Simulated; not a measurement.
# Sb2Na2Ti2O, PBE with spin-orbit coupling: a self-consistent calculation at fixed positions

Program: an electronic-structure code (development build), plane waves with its own PAW datasets. The cell is strained, with displaced atoms. It was generated, and needn't be a real material.

## Input

Lengths are in Å, energies in eV and positions fractional. Keys for the starting density, mixing and convergence are left out.

```yaml
crystal:
  lattice:
    - [0.012905, 4.057036, 0.046796]
    - [4.036724, 0.012905, 0.036776]
    - [1.951495, 1.941675, -8.052859]
  atoms:
    - { symbol: Sb, position: [0.152711, 0.108206, 0.768284] }
    - { symbol: Sb, position: [0.854716, 0.900579, 0.261844] }
    - { symbol: Na, position: [0.31643, 0.330145, 0.359452] }
    - { symbol: Na, position: [0.656396, 0.646026, 0.657236] }
    - { symbol: Ti, position: [0.512128, 0.977821, 0.996803], spin: 1, spin_axis: [0.22931, 0.22815, -0.94624] }
    - { symbol: Ti, position: [0.994494, 0.490155, 0.998892], spin: 1, spin_axis: [0.22931, 0.22815, -0.94624] }
    - { symbol: O, position: [0.534665, 0.509268, 0.996915] }
kpoints:
  mp_grid: { grid: [5, 5, 3], shift: [0.0, 0.5, 0.0] }
magnetization:
  noncollinear: true
  spin_orbit: true
scf:
  occupations: { method: fermi_dirac }
hamiltonian:
  pseudopotentials: { kind: paw_fr }
  xc: pbe
basis:
  ecutwfc: 420
```

## Result

- Free energy: -21517.9313 eV per cell, -3073.9902 eV per atom (its zero depends on the PAW datasets)
- Energy extrapolated to zero smearing: -21517.8716 eV per cell
- Valence electrons: 78
- k-points at the start of the run: 75
- Spin: spinor wavefunctions, with every site's spin moment under 0.01 μB

Electrons near each atom are the smooth valence density's integral over a sphere (radii in Å: Sb 1.40, Na 1.40, Ti 1.40, O 0.95). The spheres may overlap, only waves up to 11 Å⁻¹ are summed, and the values aren't ionic charges.

| Atom | Electrons |
|---|---|
| Sb 1 | 13.42 |
| Sb 2 | 13.28 |
| Na 3 | 8.38 |
| Na 4 | 8.39 |
| Ti 5 | 11.37 |
| Ti 6 | 11.39 |
| O 7 | 5.80 |

Long-wave Fourier components of the smooth valence density, as its integral over the cell times exp(-iG·r), in electrons:

| h k l | d, Å | Re | Im |
|---|---|---|---|
| 0 0 1 | 8.092 | 18.4 | 0.88 |
| 0 0 2 | 4.046 | -3.19 | 5.30 |
| 1 0 0 | 3.956 | 1.01 | 1.15 |
| 0 1 0 | 3.933 | 4.22 | -0.12 |
| 1 0 1 | 3.913 | 6.56 | -0.43 |
| 0 1 1 | 3.900 | 3.17 | -0.76 |
| 1 0 -1 | 3.278 | -6.13 | 2.87 |
| 0 1 -1 | 3.260 | -2.28 | 1.84 |
| 1 0 2 | 3.207 | -1.40 | 3.47 |
| 0 1 2 | 3.204 | -5.67 | 3.62 |
| 1 1 1 | 2.870 | 20.0 | -3.56 |
| 1 -1 0 | 2.852 | 19.8 | 1.21 |
| 1 1 0 | 2.730 | -15.7 | -3.20 |
| 0 0 3 | 2.697 | 28.4 | -0.79 |

This state isn't known to be the ground state.
